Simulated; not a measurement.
# Sr2Te2Ge2, a composed functional: a self-consistent calculation at fixed positions

Program: an electronic-structure code (development build), plane waves with its own PAW datasets. The cell is a known structure type with other elements put in, at an estimated volume. It was generated, and needn't be a real material.

## Input

Lengths are in Å, energies in eV and positions fractional. Keys for the starting density, mixing and convergence are left out.

```yaml
crystal:
  lattice:
    - [4.080132, 0.0, 0.0]
    - [0.0, 4.080132, 0.0]
    - [0.0, 0.0, 8.96153]
  atoms:
    - { symbol: Sr, position: [0.0, 0.5, 0.241] }
    - { symbol: Sr, position: [0.5, 0.0, 0.759] }
    - { symbol: Te, position: [0.0, 0.5, 0.62] }
    - { symbol: Te, position: [0.5, 0.0, 0.38] }
    - { symbol: Ge, position: [0.0, 0.0, 0.0] }
    - { symbol: Ge, position: [0.5, 0.5, 0.0] }
kpoints:
  mp_grid: { grid: [5, 5, 2], shift: [0.5, 0.5, 0.5] }
magnetization:
  spin_polarized: false
scf:
  occupations: { method: gaussian, width: 0.1906 }
  lower_state_search: "off"
hamiltonian:
  pseudopotentials: { kind: paw }
  xc: { exchange: r2scan, correlation: pbe }
basis:
  ecutwfc: 500
```

## Result

- Free energy: -29704.8251 eV per cell, -4950.8042 eV per atom (its zero depends on the PAW datasets)
- Energy extrapolated to zero smearing: -29704.7625 eV per cell
- Valence electrons: 80
- k-points at the start of the run: 6
- Spin: not polarised

Electrons near each atom are the smooth valence density's integral over a sphere (radii in Å: Sr 1.40, Te 1.40, Ge 1.40). The spheres may overlap, only waves up to 11 Å⁻¹ are summed, and the values aren't ionic charges.

| Atom | Electrons |
|---|---|
| Sr 1 | 8.22 |
| Sr 2 | 8.22 |
| Te 3 | 14.17 |
| Te 4 | 14.17 |
| Ge 5 | 12.83 |
| Ge 6 | 12.83 |

Long-wave Fourier components of the smooth valence density, as its integral over the cell times exp(-iG·r), in electrons:

| h k l | d, Å | Re | Im |
|---|---|---|---|
| 0 0 1 | 8.961 | 5.80 | 0.00 |
| 0 0 2 | 4.481 | 11.3 | 0.00 |
| 0 1 1 | 3.713 | 0.00 | -3.68 |
| 0 1 -1 | 3.713 | 0.00 | 3.68 |
| 1 0 1 | 3.713 | 0.00 | 3.68 |
| 1 0 -1 | 3.713 | 0.00 | -3.68 |
| 0 1 2 | 3.017 | 0.00 | 19.9 |
| 0 1 -2 | 3.017 | 0.00 | -19.9 |
| 1 0 2 | 3.017 | 0.00 | -19.9 |
| 1 0 -2 | 3.017 | 0.00 | 19.9 |
| 0 0 3 | 2.987 | 29.8 | 0.00 |
| 1 1 0 | 2.885 | -8.07 | 0.00 |
| 1 -1 0 | 2.885 | -8.07 | 0.00 |
| 1 1 1 | 2.746 | 30.3 | 0.00 |

This state isn't known to be the ground state.
